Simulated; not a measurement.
# SrSnHGaF3RbCa, a composed functional: a self-consistent calculation at fixed positions

Program: an electronic-structure code (development build), plane waves with its own PAW datasets. The cell is a stack of two films. It was generated, and needn't be a real material.

## Input

Lengths are in Å, energies in eV and positions fractional. Keys for the starting density, mixing and convergence are left out.

```yaml
crystal:
  lattice:
    - [4.416379, 0.028419, 0.036115]
    - [0.030674, 4.728579, -0.133541]
    - [0.072182, -0.24729, 8.785228]
  atoms:
    - { symbol: Sr, position: [0.353679, 0.615045, 0.236772] }
    - { symbol: Sn, position: [0.85907, 0.076874, 0.393056] }
    - { symbol: H, position: [0.858067, 0.557187, 0.078134] }
    - { symbol: Ga, position: [0.857968, 0.215272, 0.077414] }
    - { symbol: F, position: [0.420002, 0.726209, 0.607857] }
    - { symbol: F, position: [0.916384, 0.229062, 0.616455] }
    - { symbol: F, position: [0.909532, 0.72116, 0.842487] }
    - { symbol: Rb, position: [0.413997, 0.228972, 0.842758] }
    - { symbol: Ca, position: [0.913233, 0.728298, 0.614969] }
kpoints:
  mp_grid: { grid: [4, 4, 2], shift: [0.0, 0.0, 0.5] }
magnetization:
  spin_polarized: false
scf:
  occupations: { method: methfessel_paxton, width: 0.0252 }
  lower_state_search: "off"
hamiltonian:
  pseudopotentials: { kind: paw }
  xc:
    exchange: { pbe: { weight: 1.0, kappa: 0.481, mu: 0.1627 } }
    correlation: pbesol
basis:
  ecutwfc: 420
```

## Result

- Free energy: -20717.3095 eV per cell, -2301.9233 eV per atom (its zero depends on the PAW datasets)
- Energy extrapolated to zero smearing: -20717.3095 eV per cell
- Valence electrons: 78
- k-points at the start of the run: 16
- Spin: not polarised

Electrons near each atom are the smooth valence density's integral over a sphere (radii in Å: Sr 1.40, Sn 1.40, H 0.66, Ga 1.40, F 0.96, Rb 1.40, Ca 1.40). The spheres may overlap, only waves up to 11 Å⁻¹ are summed, and the values aren't ionic charges.

| Atom | Electrons |
|---|---|
| Sr 1 | 8.04 |
| Sn 2 | 12.39 |
| H 3 | 0.66 |
| Ga 4 | 12.06 |
| F 5 | 6.69 |
| F 6 | 6.72 |
| F 7 | 6.69 |
| Rb 8 | 7.49 |
| Ca 9 | 8.91 |

Long-wave Fourier components of the smooth valence density, as its integral over the cell times exp(-iG·r), in electrons:

| h k l | d, Å | Re | Im |
|---|---|---|---|
| 0 0 1 | 8.774 | -6.73 | 4.09 |
| 0 1 0 | 4.723 | 4.69 | -3.24 |
| 1 0 0 | 4.416 | 16.4 | 16.3 |
| 0 0 2 | 4.387 | 0.34 | -8.60 |
| 0 1 -1 | 4.260 | 2.84 | -7.56 |
| 0 1 1 | 4.064 | -13.8 | -12.7 |
| 1 0 1 | 3.971 | -1.69 | -0.23 |
| 1 0 -1 | 3.918 | -3.97 | -1.87 |
| 0 1 -2 | 3.309 | 4.53 | -16.0 |
| 1 1 0 | 3.248 | 16.9 | 3.26 |
| 1 -1 0 | 3.204 | -2.45 | 15.4 |
| 1 0 2 | 3.139 | 9.12 | 6.03 |
| 0 1 2 | 3.127 | 7.69 | -0.71 |
| 1 0 -2 | 3.086 | 5.40 | 12.7 |

This state isn't known to be the ground state.
